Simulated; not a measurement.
# Ba4Ge2Se8, a composed functional: a self-consistent calculation at fixed positions

Program: an electronic-structure code (development build), plane waves with its own PAW datasets. The cell is strained, with displaced atoms. It was generated, and needn't be a real material.

## Input

Lengths are in Å, energies in eV and positions fractional. Keys for the starting density, mixing and convergence are left out.

```yaml
crystal:
  lattice:
    - [6.938267, 0.0121, -0.019733]
    - [0.01227, 6.917342, -0.019705]
    - [-3.006846, -0.029276, 8.545945]
  atoms:
    - { symbol: Ba, position: [0.276775, 0.247265, 0.086719] }
    - { symbol: Ba, position: [0.709454, 0.750826, 0.911488] }
    - { symbol: Ba, position: [0.228861, 0.25074, 0.556561] }
    - { symbol: Ba, position: [0.785133, 0.758871, 0.440048] }
    - { symbol: Ge, position: [0.766597, 0.254597, 0.692592] }
    - { symbol: Ge, position: [0.229832, 0.757866, 0.292478] }
    - { symbol: Se, position: [0.645263, 0.232323, 0.46278] }
    - { symbol: Se, position: [0.378134, 0.761123, 0.554751] }
    - { symbol: Se, position: [0.001071, 0.489039, 0.218889] }
    - { symbol: Se, position: [0.006279, 0.99017, 0.787695] }
    - { symbol: Se, position: [0.99776, 0.485223, 0.770601] }
    - { symbol: Se, position: [0.99352, 0.007864, 0.236623] }
    - { symbol: Se, position: [0.609194, 0.238895, 0.871185] }
    - { symbol: Se, position: [0.413994, 0.772425, 0.130928] }
kpoints:
  mp_grid: { grid: [3, 3, 2], shift: [0.0, 0.0, 0.0] }
magnetization:
  spin_polarized: false
scf:
  occupations: { method: fermi_dirac, width: 0.1384 }
  lower_state_search: "off"
hamiltonian:
  pseudopotentials: { kind: paw }
  xc:
    exchange: { pbe: { weight: 1.0, kappa: 1.204, mu: 0.1217 } }
    correlation: lda
basis:
  ecutwfc: 420
```

## Result

- Free energy: -75900.3875 eV per cell, -5421.4562 eV per atom (its zero depends on the PAW datasets)
- Energy extrapolated to zero smearing: -75900.3851 eV per cell
- Valence electrons: 196
- k-points at the start of the run: 10
- Spin: not polarised

Electrons near each atom are the smooth valence density's integral over a sphere (radii in Å: Ba 1.40, Ge 1.40, Se 1.40). The spheres may overlap, only waves up to 11 Å⁻¹ are summed, and the values aren't ionic charges.

| Atom | Electrons |
|---|---|
| Ba 1 | 7.37 |
| Ba 2 | 7.36 |
| Ba 3 | 7.38 |
| Ba 4 | 7.38 |
| Ge 5 | 13.98 |
| Ge 6 | 13.41 |
| Se 7 | 15.53 |
| Se 8 | 15.19 |
| Se 9 | 15.13 |
| Se 10 | 15.13 |
| Se 11 | 15.26 |
| Se 12 | 15.18 |
| Se 13 | 15.21 |
| Se 14 | 15.21 |

Long-wave Fourier components of the smooth valence density, as its integral over the cell times exp(-iG·r), in electrons:

| h k l | d, Å | Re | Im |
|---|---|---|---|
| 0 0 1 | 8.537 | -7.99 | 0.89 |
| 0 1 0 | 6.917 | 6.73 | -2.27 |
| 1 0 0 | 6.538 | 17.8 | 3.08 |
| 1 0 -1 | 6.309 | 37.0 | -0.05 |
| 0 1 -1 | 5.389 | -32.8 | 3.32 |
| 0 1 1 | 5.360 | 31.3 | -1.27 |
| 1 1 0 | 4.755 | 30.8 | -4.87 |
| 1 -1 0 | 4.748 | -38.5 | 3.75 |
| 1 1 -1 | 4.674 | -7.91 | -3.30 |
| 1 -1 -1 | 4.649 | 6.45 | 1.07 |
| 1 0 1 | 4.513 | -22.4 | -2.85 |
| 1 0 -2 | 4.292 | -35.1 | -2.48 |
| 0 0 2 | 4.269 | -34.1 | -1.69 |
| 1 -1 1 | 3.783 | 21.0 | -1.97 |

This state isn't known to be the ground state.
